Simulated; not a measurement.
# SrGe2Cd2, r2SCANh: a self-consistent calculation at fixed positions

Program: an electronic-structure code (development build), plane waves with its own PAW datasets. The cell is strained, with displaced atoms. It was generated, and needn't be a real material.

## Input

Lengths are in Å, energies in eV and positions fractional. Keys for the starting density, mixing and convergence are left out.

```yaml
crystal:
  lattice:
    - [0.019779, 4.657665, -0.01739]
    - [4.605292, 0.019779, 0.04827]
    - [2.250981, 2.360898, -5.790712]
  atoms:
    - { symbol: Sr, position: [0.000986, 0.987455, 0.006932] }
    - { symbol: Ge, position: [0.390277, 0.393132, 0.201506] }
    - { symbol: Ge, position: [0.601681, 0.63035, 0.788479] }
    - { symbol: Cd, position: [0.754921, 0.238666, 0.503744] }
    - { symbol: Cd, position: [0.244568, 0.727195, 0.507517] }
kpoints:
  mp_grid: { grid: [3, 3, 2], shift: [0, 0, 0] }
magnetization:
  spin_polarized: false
scf:
  occupations: { method: fermi_dirac }
hamiltonian:
  pseudopotentials: { kind: paw }
  xc: r2scanh
basis:
  ecutwfc: 500
```

## Result

The hybrid ran on the mesh above. Its free energy and density were then corrected to a 4×4×3 mesh, by adding the change that an r2SCAN run showed between the two meshes.

- Free energy: -28697.8248 eV per cell, -5739.5650 eV per atom (its zero depends on the PAW datasets)
- Valence electrons: 78
- k-points at the start of the run: 10
- Spin: not polarised

Electrons near each atom are the smooth valence density's integral over a sphere (radii in Å: Sr 1.40, Ge 1.40, Cd 1.40). The spheres may overlap, only waves up to 11 Å⁻¹ are summed, and the values aren't ionic charges.

| Atom | Electrons |
|---|---|
| Sr 1 | 7.94 |
| Ge 2 | 12.94 |
| Ge 3 | 12.97 |
| Cd 4 | 18.72 |
| Cd 5 | 18.69 |

Long-wave Fourier components of the smooth valence density, as its integral over the cell times exp(-iG·r), in electrons:

| h k l | d, Å | Re | Im |
|---|---|---|---|
| 0 0 1 | 5.805 | -21.0 | 1.11 |
| 1 0 1 | 4.334 | -12.8 | -1.35 |
| 0 1 0 | 4.311 | -11.6 | 1.62 |
| 1 0 0 | 4.311 | -10.6 | -0.50 |
| 0 1 1 | 4.249 | -12.4 | 1.11 |
| 1 1 1 | 3.289 | -3.21 | -2.29 |
| 1 -1 0 | 3.260 | -3.20 | 4.56 |
| 0 1 -1 | 2.994 | 14.7 | -0.18 |
| 1 0 2 | 2.988 | 11.6 | 0.16 |
| 1 0 -1 | 2.965 | 10.7 | 0.08 |
| 0 1 2 | 2.932 | 9.44 | -0.10 |
| 0 0 2 | 2.902 | 14.2 | -3.29 |
| 1 1 0 | 2.873 | 33.3 | 3.00 |
| 1 -1 1 | 2.868 | 33.7 | -3.76 |

This state isn't known to be the ground state.
